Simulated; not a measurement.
# ZrK2B2O6, r2SCAN: a self-consistent calculation at fixed positions

Program: an electronic-structure code (development build), plane waves with its own PAW datasets. The cell is strained, with displaced atoms. It was generated, and needn't be a real material.

## Input

Lengths are in Å, energies in eV and positions fractional. Keys for the starting density, mixing and convergence are left out.

```yaml
crystal:
  lattice:
    - [2.72093, 4.75093, 0.110232]
    - [-2.602079, 4.682311, 0.193143]
    - [-0.131259, -2.950815, 6.066285]
  atoms:
    - { symbol: Zr, position: [0.002661, 0.992368, 0.000453] }
    - { symbol: K, position: [0.214752, 0.205913, 0.626838] }
    - { symbol: K, position: [0.790327, 0.786109, 0.368181] }
    - { symbol: B, position: [0.406746, 0.404323, 0.212114] }
    - { symbol: B, position: [0.598733, 0.59175, 0.790818] }
    - { symbol: O, position: [0.258942, 0.247526, 0.208689] }
    - { symbol: O, position: [0.698308, 0.255573, 0.216012] }
    - { symbol: O, position: [0.25395, 0.710165, 0.218201] }
    - { symbol: O, position: [0.301561, 0.74727, 0.789042] }
    - { symbol: O, position: [0.748643, 0.737451, 0.788151] }
    - { symbol: O, position: [0.74468, 0.297942, 0.785903] }
kpoints:
  mp_grid: { grid: [4, 4, 3], shift: [0.5, 0.5, 0.0] }
magnetization:
  spin_polarized: false
scf:
  occupations: { method: gaussian, width: 0.0419 }
  lower_state_search: "off"
hamiltonian:
  pseudopotentials: { kind: paw }
  xc: r2scan
basis:
  ecutwfc: 500
```

## Result

- Free energy: -11019.7098 eV per cell, -1001.7918 eV per atom (its zero depends on the PAW datasets)
- Energy extrapolated to zero smearing: -11019.7098 eV per cell
- Valence electrons: 72
- k-points at the start of the run: 24
- Spin: not polarised

Electrons near each atom are the smooth valence density's integral over a sphere (radii in Å: Zr 1.40, K 1.40, B 1.15, O 0.95). The spheres may overlap, only waves up to 11 Å⁻¹ are summed, and the values aren't ionic charges.

| Atom | Electrons |
|---|---|
| Zr 1 | 9.95 |
| K 2 | 7.84 |
| K 3 | 7.85 |
| B 4 | 5.07 |
| B 5 | 5.28 |
| O 6 | 5.84 |
| O 7 | 5.90 |
| O 8 | 5.91 |
| O 9 | 5.88 |
| O 10 | 5.86 |
| O 11 | 5.94 |

Long-wave Fourier components of the smooth valence density, as the integral over the cell of the density times exp(-iG·r), in electrons:

| h k l | d, Å | Re | Im |
|---|---|---|---|
| 0 0 1 | 6.156 | 8.20 | -0.23 |
| 1 0 0 | 4.546 | 4.17 | -0.12 |
| 0 1 0 | 4.506 | 4.86 | 0.48 |
| 1 1 -1 | 4.494 | 4.23 | 0.17 |
| 1 1 0 | 4.308 | 7.60 | -0.44 |
| 1 0 -1 | 4.172 | 7.74 | -0.11 |
| 0 1 -1 | 4.010 | 7.42 | 0.89 |
| 0 1 1 | 3.350 | -0.08 | -0.12 |
| 1 0 1 | 3.295 | -0.37 | 0.01 |
| 1 1 -2 | 3.196 | -0.92 | -0.16 |
| 0 0 2 | 3.078 | -21.8 | 0.32 |
| 1 1 1 | 3.001 | 24.6 | 0.07 |
| 1 0 -2 | 2.895 | 24.3 | -0.64 |
| 0 1 -2 | 2.796 | 23.5 | 0.52 |

This state isn't known to be the ground state.
